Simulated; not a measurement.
# CoSe, PBE: a self-consistent calculation at fixed positions

Program: an electronic-structure code (development build), plane waves with its own PAW datasets. The cell is a known structure type with other elements put in, at an estimated volume. It was generated, and needn't be a real material.

## Input

Lengths are in Å, energies in eV and positions fractional. Keys for the starting density, mixing and convergence are left out.

```yaml
crystal:
  lattice:
    - [3.102852, 0.0, 0.0]
    - [0.0, 3.102852, 0.0]
    - [0.0, 0.0, 4.158608]
  atoms:
    - { symbol: Co, position: [0.5, 0.5, 0.5] }
    - { symbol: Se, position: [0.0, 0.0, 0.0] }
kpoints:
  mp_grid: { grid: [6, 6, 4], shift: [0.5, 0.5, 0.5] }
magnetization:
  spin_polarized: false
scf:
  occupations: { method: gaussian, width: 0.0861 }
  lower_state_search: "off"
hamiltonian:
  pseudopotentials: { kind: paw }
  xc: pbe
basis:
  ecutwfc: 420
```

## Result

- Free energy: -10593.1339 eV per cell, -5296.5670 eV per atom (its zero depends on the PAW datasets)
- Energy extrapolated to zero smearing: -10593.1231 eV per cell
- Valence electrons: 33
- k-points at the start of the run: 12
- Spin: not polarised

Electrons near each atom are the smooth valence density's integral over a sphere (radii in Å: Co 1.39, Se 1.40). The spheres may overlap, only waves up to 11 Å⁻¹ are summed, and the values aren't ionic charges.

| Atom | Electrons |
|---|---|
| Co 1 | 15.92 |
| Se 2 | 14.64 |

Long-wave Fourier components of the smooth valence density, as the integral over the cell of the density times exp(-iG·r), in electrons:

| h k l | d, Å | Re | Im |
|---|---|---|---|
| 0 0 1 | 4.159 | -1.54 | 0.00 |
| 0 1 0 | 3.103 | -1.72 | 0.00 |
| 1 0 0 | 3.103 | -1.72 | 0.00 |
| 0 1 1 | 2.487 | 20.7 | 0.00 |
| 0 1 -1 | 2.487 | 20.7 | 0.00 |
| 1 0 1 | 2.487 | 20.7 | 0.00 |
| 1 0 -1 | 2.487 | 20.7 | 0.00 |
| 1 1 0 | 2.194 | 18.8 | 0.00 |
| 1 -1 0 | 2.194 | 18.8 | 0.00 |
| 0 0 2 | 2.079 | 18.0 | 0.00 |
| 1 1 1 | 1.940 | -1.86 | 0.00 |
| 1 1 -1 | 1.940 | -1.86 | 0.00 |
| 1 -1 1 | 1.940 | -1.86 | 0.00 |
| 1 -1 -1 | 1.940 | -1.86 | 0.00 |

This state isn't known to be the ground state. Spin polarisation was switched off, and a magnetic state may lie much lower.
